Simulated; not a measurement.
# Sn4Cu4Ce2, r2SCAN: a self-consistent calculation at fixed positions

Program: an electronic-structure code (development build), plane waves with its own PAW datasets. The cell is a slab in vacuum. It was generated, and needn't be a real material.

## Input

Lengths are in Å, energies in eV and positions fractional. Keys for the starting density, mixing and convergence are left out.

```yaml
crystal:
  lattice:
    - [10.31378, 0.0, 0.0]
    - [-0.039265, -4.510522, 0.0]
    - [0.0, 0.0, 19.26560749]
  atoms:
    - { symbol: Sn, position: [0.874901, 0.487571, 0.55879928] }
    - { symbol: Sn, position: [0.126289, 0.016081, 0.44429369] }
    - { symbol: Cu, position: [0.620073, 0.503868, 0.55252798] }
    - { symbol: Cu, position: [0.369556, 0.998809, 0.44120073] }
    - { symbol: Ce, position: [0.240016, 0.523484, 0.55640555] }
    - { symbol: Ce, position: [0.748997, 0.008965, 0.44589033] }
    - { symbol: Sn, position: [0.495383, 0.035847, 0.55845651] }
    - { symbol: Sn, position: [0.517138, 0.500285, 0.44145686] }
    - { symbol: Cu, position: [0.000729, 0.025994, 0.55030438] }
    - { symbol: Cu, position: [0.005038, 0.474967, 0.4432305] }
kpoints:
  mp_grid: { grid: [2, 4, 1], shift: [0.5, 0.0, 0.0] }
magnetization:
  spin_polarized: false
scf:
  occupations: { method: fermi_dirac }
  lower_state_search: standard
hamiltonian:
  pseudopotentials: { kind: paw }
  xc: r2scan
efield:
  axis: 3
  dipole_correction: true
basis:
  ecutwfc: 500
```

## Result

- Free energy: -63855.9192 eV per cell, -6385.5919 eV per atom (its zero depends on the PAW datasets)
- Energy extrapolated to zero smearing: -63855.6175 eV per cell
- Valence electrons: 156
- k-points at the start of the run: 4
- Spin: not polarised

Electrons near each atom are the smooth valence density's integral over a sphere (radii in Å: Sn 1.40, Cu 1.40, Ce 1.40). The spheres may overlap, only waves up to 11 Å⁻¹ are summed, and the values aren't ionic charges.

| Atom | Electrons |
|---|---|
| Sn 1 | 12.36 |
| Sn 2 | 12.45 |
| Cu 3 | 18.66 |
| Cu 4 | 18.48 |
| Ce 5 | 9.19 |
| Ce 6 | 9.22 |
| Sn 7 | 12.34 |
| Sn 8 | 12.35 |
| Cu 9 | 18.58 |
| Cu 10 | 18.50 |

Long-wave Fourier components of the smooth valence density, as its integral over the cell times exp(-iG·r), in electrons:

| h k l | d, Å | Re | Im |
|---|---|---|---|
| 0 0 1 | 19.266 | -145 | -1.02 |
| 1 0 0 | 10.313 | 3.75 | -0.53 |
| 0 0 2 | 9.633 | 113 | 1.67 |
| 1 0 1 | 9.092 | -11.9 | 0.26 |
| 1 0 -1 | 9.092 | 4.33 | 0.42 |
| 1 0 2 | 7.040 | 19.0 | 0.35 |
| 1 0 -2 | 7.040 | -11.3 | -0.03 |
| 0 0 3 | 6.422 | -68.9 | -1.67 |
| 1 0 3 | 5.451 | -23.9 | -1.17 |
| 1 0 -3 | 5.451 | 16.3 | -0.52 |
| 2 0 0 | 5.157 | 40.4 | -4.19 |
| 2 0 1 | 4.981 | -35.1 | 4.37 |
| 2 0 -1 | 4.981 | -40.2 | 3.99 |
| 0 0 4 | 4.816 | 21.7 | 0.88 |

This state isn't known to be the ground state.
